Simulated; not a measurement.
# I2Li2O4H8, PBE: a self-consistent calculation at fixed positions

Program: an electronic-structure code (development build), plane waves with its own PAW datasets. The cell is strained, with displaced atoms. It was generated, and needn't be a real material.

## Input

Lengths are in Å, energies in eV and positions fractional. Keys for the starting density, mixing and convergence are left out.

```yaml
crystal:
  lattice:
    - [5.704581, 0.055964, -0.103411]
    - [2.85854, 6.47333, -0.082617]
    - [1.090788, 3.141681, 6.256202]
  atoms:
    - { symbol: I, position: [0.269923, 0.113347, 0.231895] }
    - { symbol: I, position: [0.741965, 0.878937, 0.750395] }
    - { symbol: Li, position: [0.297575, 0.412891, 0.475602] }
    - { symbol: Li, position: [0.706258, 0.590373, 0.517695] }
    - { symbol: O, position: [0.959896, 0.726121, 0.285037] }
    - { symbol: O, position: [0.016182, 0.271482, 0.712224] }
    - { symbol: O, position: [0.622482, 0.462231, 0.3223] }
    - { symbol: O, position: [0.382937, 0.497231, 0.694706] }
    - { symbol: H, position: [0.98342, 0.724182, 0.168022] }
    - { symbol: H, position: [0.01674, 0.302728, 0.822253] }
    - { symbol: H, position: [0.05738, 0.821101, 0.301531] }
    - { symbol: H, position: [0.936684, 0.18649, 0.707695] }
    - { symbol: H, position: [0.550036, 0.622254, 0.164008] }
    - { symbol: H, position: [0.424677, 0.381993, 0.81303] }
    - { symbol: H, position: [0.738623, 0.361875, 0.271432] }
    - { symbol: H, position: [0.271927, 0.641144, 0.727708] }
kpoints:
  mp_grid: { grid: [4, 3, 3], shift: [0.0, 0.5, 0.0] }
magnetization:
  spin_polarized: false
scf:
  occupations: { method: fermi_dirac }
  lower_state_search: "off"
hamiltonian:
  pseudopotentials: { kind: paw }
  xc: pbe
basis:
  ecutwfc: 420
```

## Result

- Free energy: -17836.4547 eV per cell, -1114.7784 eV per atom (its zero depends on the PAW datasets)
- Energy extrapolated to zero smearing: -17836.4547 eV per cell
- Valence electrons: 72
- k-points at the start of the run: 19
- Spin: not polarised

Electrons near each atom are the smooth valence density's integral over a sphere (radii in Å: I 1.40, Li 1.40, O 0.95, H 0.66). The spheres may overlap, only waves up to 11 Å⁻¹ are summed, and the values aren't ionic charges.

| Atom | Electrons |
|---|---|
| I 1 | 15.11 |
| I 2 | 15.11 |
| Li 3 | 2.79 |
| Li 4 | 2.73 |
| O 5 | 6.05 |
| O 6 | 6.12 |
| O 7 | 5.91 |
| O 8 | 6.06 |
| H 9 | 1.50 |
| H 10 | 1.22 |
| H 11 | 0.79 |
| H 12 | 1.22 |
| H 13 | 0.70 |
| H 14 | 1.47 |
| H 15 | 1.17 |
| H 16 | 0.81 |

Long-wave Fourier components of the smooth valence density, as its integral over the cell times exp(-iG·r), in electrons:

| h k l | d, Å | Re | Im |
|---|---|---|---|
| 0 0 1 | 6.290 | -9.48 | 0.28 |
| 0 1 0 | 5.780 | 3.10 | -0.85 |
| 0 1 1 | 5.691 | 1.64 | -1.10 |
| 1 0 0 | 5.188 | 0.37 | 1.01 |
| 1 1 0 | 4.955 | -14.2 | 0.99 |
| 1 1 1 | 4.704 | -16.6 | -0.52 |
| 1 0 -1 | 4.120 | 17.4 | -2.74 |
| 1 0 1 | 3.893 | -14.0 | -1.17 |
| 0 1 -1 | 3.546 | 13.4 | 0.50 |
| 0 1 2 | 3.484 | -14.5 | -2.32 |
| 1 2 1 | 3.444 | 1.79 | 1.29 |
| 1 1 -1 | 3.394 | 8.20 | -1.17 |
| 1 -1 -1 | 3.317 | 31.3 | -1.85 |
| 1 -1 0 | 3.271 | 22.7 | -1.61 |

This state isn't known to be the ground state.
